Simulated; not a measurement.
# Ni2Cr4O8, r2SCAN: a self-consistent calculation at fixed positions

Program: an electronic-structure code (development build), plane waves with its own PAW datasets. The cell is strained, with displaced atoms. It was generated, and needn't be a real material.

## Input

Lengths are in Å, energies in eV and positions fractional. Keys for the starting density, mixing and convergence are left out.

```yaml
crystal:
  lattice:
    - [0.207025, 4.172132, 4.073918]
    - [4.365484, 0.071478, 4.209466]
    - [4.266858, 4.209053, 0.170104]
  atoms:
    - { symbol: Ni, position: [0.976024, 0.99615, 0.016128] }
    - { symbol: Ni, position: [0.269712, 0.265472, 0.239124] }
    - { symbol: Cr, position: [0.60003, 0.644396, 0.657419] }
    - { symbol: Cr, position: [0.125797, 0.620696, 0.660796] }
    - { symbol: Cr, position: [0.650171, 0.644679, 0.136853] }
    - { symbol: Cr, position: [0.595643, 0.144767, 0.634463] }
    - { symbol: O, position: [0.371474, 0.366813, 0.405496] }
    - { symbol: O, position: [0.369332, 0.904402, 0.834523] }
    - { symbol: O, position: [0.438912, 0.375007, 0.815263] }
    - { symbol: O, position: [0.846541, 0.390319, 0.854076] }
    - { symbol: O, position: [0.84672, 0.386231, 0.365499] }
    - { symbol: O, position: [0.870941, 0.87461, 0.832722] }
    - { symbol: O, position: [0.392816, 0.814325, 0.396813] }
    - { symbol: O, position: [0.886144, 0.856916, 0.388491] }
kpoints:
  mp_grid: { grid: [4, 4, 4], shift: [0.0, 0.5, 0.5] }
magnetization:
  spin_polarized: false
scf:
  occupations: { method: fermi_dirac, width: 0.0177 }
  lower_state_search: "off"
hamiltonian:
  pseudopotentials: { kind: paw }
  xc: r2scan
basis:
  ecutwfc: 500
```

## Result

- Free energy: -29766.4402 eV per cell, -2126.1743 eV per atom (its zero depends on the PAW datasets)
- Energy extrapolated to zero smearing: -29766.4315 eV per cell
- Valence electrons: 140
- k-points at the start of the run: 32
- Spin: not polarised

Electrons near each atom are the smooth valence density's integral over a sphere (radii in Å: Ni 1.38, Cr 1.40, O 0.95). The spheres may overlap, only waves up to 11 Å⁻¹ are summed, and the values aren't ionic charges.

| Atom | Electrons |
|---|---|
| Ni 1 | 18.41 |
| Ni 2 | 17.81 |
| Cr 3 | 14.54 |
| Cr 4 | 14.29 |
| Cr 5 | 14.45 |
| Cr 6 | 14.59 |
| O 7 | 5.72 |
| O 8 | 5.77 |
| O 9 | 5.87 |
| O 10 | 5.71 |
| O 11 | 5.76 |
| O 12 | 5.84 |
| O 13 | 5.81 |
| O 14 | 5.73 |

Long-wave Fourier components of the smooth valence density, as the integral over the cell of the density times exp(-iG·r), in electrons:

| h k l | d, Å | Re | Im |
|---|---|---|---|
| 1 1 1 | 4.951 | -2.16 | 2.42 |
| 0 1 0 | 4.841 | -3.22 | 2.94 |
| 0 0 1 | 4.686 | -1.42 | 6.54 |
| 1 0 0 | 4.633 | -6.33 | 4.10 |
| 0 1 1 | 4.203 | 0.94 | -0.07 |
| 1 0 1 | 4.154 | 6.73 | 0.90 |
| 1 1 0 | 4.048 | -0.60 | 6.27 |
| 1 2 1 | 3.029 | 26.7 | -7.66 |
| 1 1 2 | 2.993 | 28.2 | 3.43 |
| 1 -1 0 | 2.917 | 27.2 | -2.70 |
| 2 1 1 | 2.909 | 24.5 | -5.14 |
| 0 1 -1 | 2.889 | 26.3 | 0.57 |
| 1 0 -1 | 2.814 | 26.2 | 8.50 |
| 1 2 2 | 2.597 | 17.1 | -28.6 |

This state isn't known to be the ground state. Spin polarisation was switched off, and a magnetic state may lie much lower.
